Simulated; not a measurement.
# TaO2H2, Hartree-Fock: a self-consistent calculation at fixed positions

Program: an electronic-structure code (development build), plane waves with its own PAW datasets. The cell is a known structure type with other elements put in, then strained and with its atoms displaced. It was generated, and needn't be a real material.

## Input

Lengths are in Å, energies in eV and positions fractional. Keys for the starting density, mixing and convergence are left out.

```yaml
crystal:
  lattice:
    - [1.619639, 2.810761, -9.9e-05]
    - [-1.618318, 2.809998, 0.000376]
    - [-0.000654, 0.00022, 4.465139]
  atoms:
    - { symbol: Ta, position: [0.984328, 0.008042, 0.995974] }
    - { symbol: O, position: [0.340197, 0.333361, 0.23193] }
    - { symbol: O, position: [0.659147, 0.676798, 0.775217] }
    - { symbol: H, position: [0.339258, 0.336618, 0.445454] }
    - { symbol: H, position: [0.671458, 0.674299, 0.555858] }
kpoints:
  mp_grid: { grid: [4, 4, 3], shift: [0, 0, 0] }
magnetization:
  spin_polarized: false
scf:
  occupations: { method: fermi_dirac, width: 0.1059 }
hamiltonian:
  pseudopotentials: { kind: paw }
  xc: hf
basis:
  ecutwfc: 420
```

## Result

The hybrid ran on the mesh above. Its free energy and density were then corrected to a 6×6×4 mesh, by adding the change that a PBE run showed between the two meshes.

- Free energy: -10952.6954 eV per cell, -2190.5391 eV per atom (its zero depends on the PAW datasets)
- Valence electrons: 27
- k-points at the start of the run: 26
- Spin: not polarised

Electrons near each atom are the smooth valence density's integral over a sphere (radii in Å: Ta 1.40, O 0.95, H 0.66). The spheres may overlap, only waves up to 11 Å⁻¹ are summed, and the values aren't ionic charges.

| Atom | Electrons |
|---|---|
| Ta 1 | 11.62 |
| O 2 | 6.09 |
| O 3 | 6.10 |
| H 4 | 1.11 |
| H 5 | 1.03 |

Long-wave Fourier components of the smooth valence density, as its integral over the cell times exp(-iG·r), in electrons:

| h k l | d, Å | Re | Im |
|---|---|---|---|
| 0 0 1 | 4.465 | 9.29 | 0.20 |
| 1 1 0 | 2.810 | 1.70 | 0.47 |
| 1 0 0 | 2.806 | 1.05 | 0.60 |
| 0 1 0 | 2.805 | 1.85 | -0.18 |
| 1 1 1 | 2.379 | 11.5 | 0.00 |
| 1 1 -1 | 2.378 | -2.05 | 0.16 |
| 1 0 -1 | 2.376 | 11.2 | 0.48 |
| 1 0 1 | 2.376 | -2.16 | 0.73 |
| 0 1 1 | 2.376 | -2.11 | 0.27 |
| 0 1 -1 | 2.375 | 11.6 | -0.45 |
| 0 0 2 | 2.233 | -2.26 | 0.51 |
| 1 1 2 | 1.748 | 5.25 | -0.01 |
| 1 1 -2 | 1.748 | 3.83 | 0.02 |
| 1 0 -2 | 1.747 | 5.65 | 0.30 |

This state isn't known to be the ground state.
